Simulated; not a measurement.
# Ge2HoCo2, PBE: a self-consistent calculation at fixed positions

Program: an electronic-structure code (development build), plane waves with its own PAW datasets. The cell is a slab in vacuum. It was generated, and needn't be a real material.

## Input

Lengths are in Å, energies in eV and positions fractional. Keys for the starting density, mixing and convergence are left out.

```yaml
crystal:
  lattice:
    - [5.776693, 0.0, 0.0]
    - [2.535003, 4.810456, 0.0]
    - [0.0, 0.0, 13.645409]
  atoms:
    - { symbol: Ge, position: [0.262948, 0.812735, 0.146581] }
    - { symbol: Ge, position: [0.720349, 0.031617, 0.133198] }
    - { symbol: Ho, position: [0.975436, 0.401305, 0.153472] }
    - { symbol: Co, position: [0.44967, 0.918581, 0.060513] }
    - { symbol: Co, position: [0.494856, 0.387343, 0.047057] }
kpoints:
  mp_grid: { grid: [4, 4, 1], shift: [0.5, 0.5, 0.0] }
magnetization:
  spin_polarized: false
scf:
  occupations: { method: fermi_dirac }
  lower_state_search: "off"
hamiltonian:
  pseudopotentials: { kind: paw }
  xc: pbe
basis:
  ecutwfc: 420
```

## Result

- Free energy: -30154.3990 eV per cell, -6030.8798 eV per atom (its zero depends on the PAW datasets)
- Energy extrapolated to zero smearing: -30153.9445 eV per cell
- Valence electrons: 83
- k-points at the start of the run: 8
- Spin: not polarised

Electrons near each atom are the smooth valence density's integral over a sphere (radii in Å: Ge 1.40, Ho 1.40, Co 1.39). The spheres may overlap, only waves up to 11 Å⁻¹ are summed, and the values aren't ionic charges.

| Atom | Electrons |
|---|---|
| Ge 1 | 13.71 |
| Ge 2 | 13.27 |
| Ho 3 | 18.90 |
| Co 4 | 17.26 |
| Co 5 | 16.57 |

Long-wave Fourier components of the smooth valence density, as its integral over the cell times exp(-iG·r), in electrons:

| h k l | d, Å | Re | Im |
|---|---|---|---|
| 0 0 1 | 13.645 | 60.7 | -48.8 |
| 0 0 2 | 6.823 | 13.5 | -62.8 |
| 1 0 0 | 5.111 | -15.6 | -2.72 |
| 0 1 0 | 4.811 | 4.14 | -3.68 |
| 1 1 0 | 4.790 | -0.51 | -6.44 |
| 1 0 1 | 4.786 | -20.4 | -4.30 |
| 1 0 -1 | 4.786 | -19.3 | -0.93 |
| 0 0 3 | 4.548 | -21.3 | -40.4 |
| 0 1 1 | 4.537 | 2.61 | -5.55 |
| 0 1 -1 | 4.537 | 5.06 | -0.62 |
| 1 1 1 | 4.520 | -5.65 | -0.84 |
| 1 1 -1 | 4.520 | 6.95 | -4.67 |
| 1 0 2 | 4.090 | -27.5 | 2.98 |
| 1 0 -2 | 4.090 | -25.8 | -8.12 |

This state isn't known to be the ground state.
